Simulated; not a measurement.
# B2Na2P3K4, r2SCAN: a self-consistent calculation at fixed positions

Program: an electronic-structure code (development build), plane waves with its own PAW datasets. The cell is a crystal's, with a point defect. It was generated, and needn't be a real material.

## Input

Lengths are in Å, energies in eV and positions fractional. Keys for the starting density, mixing and convergence are left out.

```yaml
crystal:
  lattice:
    - [0.052436, 5.184421, -0.087472]
    - [6.34954, -2.526385, -0.070579]
    - [0.150251, 2.77287, -10.740584]
  atoms:
    - { symbol: B, position: [0.497264, 0.999782, 0.000551] }
    - { symbol: Na, position: [0.308847, 0.451268, 0.869649] }
    - { symbol: Na, position: [0.730479, 0.549308, 0.131542] }
    - { symbol: P, position: [0.45867, 0.303715, 0.377169] }
    - { symbol: K, position: [0.030396, 0.861606, 0.814965] }
    - { symbol: K, position: [0.977542, 0.137566, 0.185396] }
    - { symbol: B, position: [0.50568, 0.522056, 0.496809] }
    - { symbol: P, position: [0.358511, 0.763009, 0.085337] }
    - { symbol: P, position: [0.660123, 0.232793, 0.906937] }
    - { symbol: K, position: [0.170191, 0.755985, 0.417689] }
    - { symbol: K, position: [0.813537, 0.223714, 0.582754] }
kpoints:
  mp_grid: { grid: [4, 3, 2], shift: [0.5, 0.0, 0.0] }
magnetization:
  spin_polarized: false
scf:
  occupations: { method: fermi_dirac }
  lower_state_search: "off"
hamiltonian:
  pseudopotentials: { kind: paw }
  xc: r2scan
total_charge: 2
basis:
  ecutwfc: 500
```

## Result

- Free energy: -11746.1526 eV per cell, -1067.8321 eV per atom (its zero depends on the PAW datasets)
- Energy extrapolated to zero smearing: -11746.0457 eV per cell
- Valence electrons: 73
- k-points at the start of the run: 12
- Spin: not polarised

Electrons near each atom are the smooth valence density's integral over a sphere (radii in Å: B 1.15, Na 1.40, P 1.39, K 1.40). The spheres may overlap, only waves up to 11 Å⁻¹ are summed, and the values aren't ionic charges.

| Atom | Electrons |
|---|---|
| B 1 | 3.06 |
| Na 2 | 8.17 |
| Na 3 | 8.18 |
| P 4 | 4.38 |
| K 5 | 7.77 |
| K 6 | 7.78 |
| B 7 | 2.33 |
| P 8 | 4.61 |
| P 9 | 4.59 |
| K 10 | 7.79 |
| K 11 | 7.79 |

Long-wave Fourier components of the smooth valence density, as its integral over the cell times exp(-iG·r), in electrons:

| h k l | d, Å | Re | Im |
|---|---|---|---|
| 0 0 1 | 10.688 | 8.37 | -3.29 |
| 0 1 0 | 6.373 | -4.88 | -3.47 |
| 0 1 1 | 5.545 | 0.68 | 3.79 |
| 0 1 -1 | 5.405 | -3.63 | 0.82 |
| 0 0 2 | 5.344 | 4.57 | 4.05 |
| 1 0 1 | 4.758 | -0.16 | 1.25 |
| 1 -1 1 | 4.673 | 4.85 | 0.52 |
| 1 0 0 | 4.672 | 3.70 | -0.14 |
| 1 -1 0 | 4.634 | -0.55 | -3.13 |
| 0 1 2 | 4.155 | -8.73 | -1.10 |
| 1 0 2 | 4.080 | 10.9 | -3.89 |
| 0 1 -2 | 4.038 | 1.33 | 2.22 |
| 1 -1 2 | 3.999 | -6.25 | 3.30 |
| 1 -1 -1 | 3.927 | 10.5 | 1.43 |

This state isn't known to be the ground state.
